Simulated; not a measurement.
# CrCaF6, r2SCAN: a self-consistent calculation at fixed positions

Program: an electronic-structure code (development build), plane waves with its own PAW datasets. The cell is a slab in vacuum. It was generated, and needn't be a real material.

## Input

Lengths are in Å, energies in eV and positions fractional. Keys for the starting density, mixing and convergence are left out.

```yaml
crystal:
  lattice:
    - [5.737059, 0.0, 0.0]
    - [-2.602814, -4.77725, 0.0]
    - [0.0, 0.0, 21.0942439]
  atoms:
    - { symbol: Cr, position: [0.744169, 0.318462, 0.58017928] }
    - { symbol: Ca, position: [0.389239, 0.596274, 0.47292825] }
    - { symbol: F, position: [0.767912, 0.671467, 0.40295353] }
    - { symbol: F, position: [0.549855, 0.501707, 0.56378034] }
    - { symbol: F, position: [0.65347, 0.137135, 0.50122136] }
    - { symbol: F, position: [0.02957, 0.59529, 0.51687609] }
    - { symbol: F, position: [0.965059, 0.076178, 0.59704647] }
    - { symbol: F, position: [0.140624, 0.116427, 0.44702188] }
kpoints:
  mp_grid: { grid: [4, 4, 1], shift: [0.5, 0.0, 0.0] }
magnetization:
  spin_polarized: false
scf:
  occupations: { method: fermi_dirac }
  lower_state_search: "off"
hamiltonian:
  pseudopotentials: { kind: paw }
  xc: r2scan
efield:
  axis: 3
  dipole_correction: true
basis:
  ecutwfc: 500
```

## Result

- Free energy: -10060.5666 eV per cell, -1257.5708 eV per atom (its zero depends on the PAW datasets)
- Energy extrapolated to zero smearing: -10060.3229 eV per cell
- Valence electrons: 66
- k-points at the start of the run: 8
- Spin: not polarised

Electrons near each atom are the smooth valence density's integral over a sphere (radii in Å: Cr 1.40, Ca 1.40, F 0.96). The spheres may overlap, only waves up to 11 Å⁻¹ are summed, and the values aren't ionic charges.

| Atom | Electrons |
|---|---|
| Cr 1 | 13.23 |
| Ca 2 | 8.29 |
| F 3 | 6.49 |
| F 4 | 6.71 |
| F 5 | 6.64 |
| F 6 | 6.65 |
| F 7 | 6.59 |
| F 8 | 6.54 |

Long-wave Fourier components of the smooth valence density, as its integral over the cell times exp(-iG·r), in electrons:

| h k l | d, Å | Re | Im |
|---|---|---|---|
| 0 0 1 | 21.094 | -60.1 | 6.09 |
| 0 0 2 | 10.547 | 44.5 | -10.3 |
| 0 0 3 | 7.031 | -24.1 | 11.3 |
| 0 0 4 | 5.274 | 4.93 | -8.94 |
| 1 0 0 | 5.038 | 1.91 | 15.6 |
| 1 0 1 | 4.900 | -6.59 | -12.0 |
| 1 0 -1 | 4.900 | 4.66 | -13.8 |
| 1 -1 0 | 4.797 | 2.70 | -2.30 |
| 0 1 0 | 4.777 | -10.7 | -8.94 |
| 1 -1 1 | 4.677 | -1.51 | -3.91 |
| 1 -1 -1 | 4.677 | -0.84 | 7.30 |
| 0 1 1 | 4.659 | 18.8 | 7.20 |
| 0 1 -1 | 4.659 | 1.46 | 8.73 |
| 1 0 2 | 4.546 | 9.01 | 4.65 |

This state isn't known to be the ground state.
